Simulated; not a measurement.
# Be4Sr2N4Fe2Li2P2, a composed functional: a self-consistent calculation at fixed positions

Program: an electronic-structure code (development build), plane waves with its own PAW datasets. The cell is a stack of two films. It was generated, and needn't be a real material.

## Input

Lengths are in Å, energies in eV and positions fractional. Keys for the starting density, mixing and convergence are left out.

```yaml
crystal:
  lattice:
    - [5.534203, -0.058734, -0.040774]
    - [-0.080897, -5.330839, -0.175043]
    - [-0.052378, 0.243278, 7.311973]
  atoms:
    - { symbol: Be, position: [0.250799, 0.144805, 0.328445] }
    - { symbol: Be, position: [0.89065, 0.504954, 0.459408] }
    - { symbol: Be, position: [0.75599, 0.621654, 0.071108] }
    - { symbol: Be, position: [0.618264, 0.754576, 0.458721] }
    - { symbol: Sr, position: [0.256678, 0.624627, 0.197188] }
    - { symbol: Sr, position: [0.755021, 0.122077, 0.197484] }
    - { symbol: "N", position: [0.745948, 0.632554, 0.287322] }
    - { symbol: "N", position: [0.42066, 0.962063, 0.460982] }
    - { symbol: "N", position: [0.259269, 0.122292, 0.119088] }
    - { symbol: "N", position: [0.083634, 0.295933, 0.455544] }
    - { symbol: Fe, position: [0.05189, 0.446686, 0.874555] }
    - { symbol: Fe, position: [0.053365, 0.945597, 0.862357] }
    - { symbol: Li, position: [0.817525, 0.710191, 0.696998] }
    - { symbol: Li, position: [0.295218, 0.197863, 0.684412] }
    - { symbol: P, position: [0.287631, 0.714048, 0.687033] }
    - { symbol: P, position: [0.812976, 0.219389, 0.692246] }
kpoints:
  mp_grid: { grid: [3, 4, 3], shift: [0.5, 0.5, 0.5] }
magnetization:
  spin_polarized: false
scf:
  occupations: { method: fermi_dirac }
  lower_state_search: "off"
hamiltonian:
  pseudopotentials: { kind: paw }
  xc:
    exchange: { pbe: { weight: 1.0, kappa: 0.863, mu: 0.183 } }
    correlation: lyp
basis:
  ecutwfc: 420
```

## Result

- Free energy: -19785.1244 eV per cell, -1236.5703 eV per atom (its zero depends on the PAW datasets)
- Energy extrapolated to zero smearing: -19784.9648 eV per cell
- Valence electrons: 96
- k-points at the start of the run: 18
- Spin: not polarised

Electrons near each atom are the smooth valence density's integral over a sphere (radii in Å: Be 1.31, Sr 1.40, N 1.02, Fe 1.40, Li 1.40, P 1.39). The spheres may overlap, only waves up to 11 Å⁻¹ are summed, and the values aren't ionic charges.

| Atom | Electrons |
|---|---|
| Be 1 | 4.37 |
| Be 2 | 3.47 |
| Be 3 | 2.50 |
| Be 4 | 3.72 |
| Sr 5 | 8.20 |
| Sr 6 | 8.14 |
| N 7 | 5.12 |
| N 8 | 4.89 |
| N 9 | 4.76 |
| N 10 | 5.00 |
| Fe 11 | 15.90 |
| Fe 12 | 15.86 |
| Li 13 | 3.52 |
| Li 14 | 3.25 |
| P 15 | 4.51 |
| P 16 | 4.53 |

Long-wave Fourier components of the smooth valence density, as its integral over the cell times exp(-iG·r), in electrons:

| h k l | d, Å | Re | Im |
|---|---|---|---|
| 0 0 1 | 7.300 | 11.5 | 5.65 |
| 1 0 0 | 5.534 | 27.7 | -12.4 |
| 0 1 0 | 5.323 | 2.03 | -1.64 |
| 0 1 -1 | 4.442 | -0.39 | -0.61 |
| 1 0 -1 | 4.442 | 10.6 | -25.5 |
| 1 0 1 | 4.378 | 23.7 | 14.2 |
| 0 1 1 | 4.172 | -1.06 | 0.60 |
| 1 -1 0 | 3.846 | -5.39 | 4.56 |
| 1 1 0 | 3.826 | -5.37 | -5.85 |
| 0 0 2 | 3.650 | -12.8 | 14.7 |
| 1 1 -1 | 3.473 | 6.05 | 6.21 |
| 1 -1 1 | 3.456 | 5.28 | 0.32 |
| 1 -1 -1 | 3.352 | -2.87 | -3.81 |
| 1 1 1 | 3.311 | 6.84 | 7.70 |

This state isn't known to be the ground state.
